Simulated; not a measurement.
# Tb2B2Pd6, r2SCAN: a self-consistent calculation at fixed positions

Program: an electronic-structure code (development build), plane waves with its own PAW datasets. The cell is strained, with displaced atoms. It was generated, and needn't be a real material.

## Input

Lengths are in Å, energies in eV and positions fractional. Keys for the starting density, mixing and convergence are left out.

```yaml
crystal:
  lattice:
    - [4.02691, 0.05522, -4.111986]
    - [0.04771, 3.978011, -0.00751]
    - [4.029692, 0.0402, 4.114769]
  atoms:
    - { symbol: Tb, position: [0.993311, 0.985725, 0.983192] }
    - { symbol: Tb, position: [0.538959, 0.052854, 0.464732] }
    - { symbol: B, position: [0.014454, 0.486255, 0.469845] }
    - { symbol: B, position: [0.486765, 0.45703, 0.984866] }
    - { symbol: Pd, position: [0.274374, 0.521916, 0.73911] }
    - { symbol: Pd, position: [0.770782, 0.461328, 0.234426] }
    - { symbol: Pd, position: [0.024422, 0.944724, 0.485409] }
    - { symbol: Pd, position: [0.455506, 0.024147, 0.988312] }
    - { symbol: Pd, position: [0.209463, 0.534866, 0.25352] }
    - { symbol: Pd, position: [0.738, 0.48701, 0.736471] }
kpoints:
  mp_grid: { grid: [3, 5, 3], shift: [0.0, 0.0, 0.0] }
magnetization:
  spin_polarized: false
scf:
  occupations: { method: fermi_dirac }
  lower_state_search: standard
hamiltonian:
  pseudopotentials: { kind: paw }
  xc: r2scan
basis:
  ecutwfc: 500
```

## Result

- Free energy: -62129.1927 eV per cell, -6212.9193 eV per atom (its zero depends on the PAW datasets)
- Energy extrapolated to zero smearing: -62129.0244 eV per cell
- Valence electrons: 152
- k-points at the start of the run: 23
- Spin: not polarised

Electrons near each atom are the smooth valence density's integral over a sphere (radii in Å: Tb 1.40, B 1.15, Pd 1.40). The spheres may overlap, only waves up to 11 Å⁻¹ are summed, and the values aren't ionic charges.

| Atom | Electrons |
|---|---|
| Tb 1 | 17.15 |
| Tb 2 | 17.15 |
| B 3 | 4.51 |
| B 4 | 4.12 |
| Pd 5 | 18.02 |
| Pd 6 | 18.03 |
| Pd 7 | 18.13 |
| Pd 8 | 18.08 |
| Pd 9 | 18.27 |
| Pd 10 | 17.80 |

Long-wave Fourier components of the smooth valence density, as its integral over the cell times exp(-iG·r), in electrons:

| h k l | d, Å | Re | Im |
|---|---|---|---|
| 0 0 1 | 5.758 | -0.88 | -2.37 |
| 1 0 0 | 5.753 | 3.35 | -2.11 |
| 1 0 -1 | 4.113 | -4.46 | 3.89 |
| 1 0 1 | 4.027 | -2.55 | -9.92 |
| 0 1 0 | 3.977 | -4.65 | -0.93 |
| 1 1 0 | 3.302 | 8.21 | 9.52 |
| 0 1 1 | 3.295 | 1.06 | -3.61 |
| 0 1 -1 | 3.251 | 3.91 | 0.03 |
| 1 -1 0 | 3.242 | -10.5 | -13.4 |
| 0 0 2 | 2.879 | 1.20 | 6.53 |
| 2 0 0 | 2.877 | 1.31 | -2.70 |
| 1 1 -1 | 2.865 | -1.60 | -14.7 |
| 1 1 1 | 2.864 | 2.19 | -2.85 |
| 1 -1 -1 | 2.854 | 4.88 | -12.1 |

This state isn't known to be the ground state.
